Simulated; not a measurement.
# AuTi, LDA +U with spin-orbit coupling: a self-consistent calculation at fixed positions

Program: an electronic-structure code (development build), plane waves with its own PAW datasets. The cell is strained, with displaced atoms. It was generated, and needn't be a real material.

## Input

Lengths are in Å, energies in eV and positions fractional. Keys for the starting density, mixing and convergence are left out.

```yaml
crystal:
  lattice:
    - [3.180215, -0.034411, 0.013063]
    - [-0.034411, 3.198963, 0.048226]
    - [0.013063, 0.048226, 3.187733]
  atoms:
    - { symbol: Au, position: [0.005241, 0.902796, 0.100724] }
    - { symbol: Ti, position: [0.461003, 0.386989, 0.531652], spin: 1, spin_axis: [0.0041, 0.01513, 0.99988] }
kpoints:
  mp_grid: { grid: [6, 6, 6], shift: [0.5, 0.0, 0.0] }
magnetization:
  noncollinear: true
  spin_orbit: true
scf:
  occupations: { method: fermi_dirac }
hamiltonian:
  pseudopotentials: { kind: paw_fr }
  xc: lda
  hubbard:
    projectors: all-electron-ortho-atomic
    sites: [{ species: Ti, l: d, u_eff: 3.31 }]
basis:
  ecutwfc: 420
```

## Result

- Free energy: -15348.8911 eV per cell, -7674.4456 eV per atom (its zero depends on the PAW datasets)
- Energy extrapolated to zero smearing: -15348.8687 eV per cell
- Valence electrons: 31
- k-points at the start of the run: 216
- Spin: spinor wavefunctions
- Total spin moment of the cell: about (-0.3, -0.1, 1.5) μB

Electrons near each atom are the smooth valence density's integral over a sphere (radii in Å: Au 1.40, Ti 1.40). The spheres may overlap, only waves up to 11 Å⁻¹ are summed, and the values aren't ionic charges. The spin moments are the program's own, under a smooth weight round each atom that overlaps its neighbours', so an atom can show some of a neighbour's spin and they needn't add up to the total.

| Atom | Electrons | Spin moment (x, y, z), μB |
|---|---|---|
| Au 1 | 18.15 | -0.02, -0.01, 0.11 |
| Ti 2 | 11.01 | -0.19, -0.10, 1.01 |

Eigenvalues of the Hubbard occupation matrices (spin and orbital together):

- Ti 2 3d: 0.08 0.08 0.17 0.18 0.20 0.25 0.27 0.30 0.70 0.71

Long-wave Fourier components of the smooth valence density, as its integral over the cell times exp(-iG·r), in electrons:

| h k l | d, Å | Re | Im |
|---|---|---|---|
| 0 1 0 | 3.197 | 4.33 | 2.09 |
| 0 0 1 | 3.187 | 2.44 | -5.82 |
| 1 0 0 | 3.180 | 4.90 | -2.28 |
| 0 1 1 | 2.292 | 13.5 | 2.57 |
| 1 -1 0 | 2.280 | 11.9 | -7.65 |
| 1 0 1 | 2.261 | 12.2 | -4.96 |
| 1 0 -1 | 2.241 | 11.9 | 7.07 |
| 1 1 0 | 2.230 | 10.1 | 8.99 |
| 0 1 -1 | 2.224 | 6.00 | 12.1 |
| 1 -1 -1 | 1.868 | 1.92 | 1.08 |
| 1 1 1 | 1.851 | 2.85 | -3.31 |
| 1 -1 1 | 1.841 | -1.66 | -3.05 |
| 1 1 -1 | 1.804 | 0.34 | 1.56 |
| 0 2 0 | 1.599 | 2.04 | 7.58 |

This state isn't known to be the ground state.
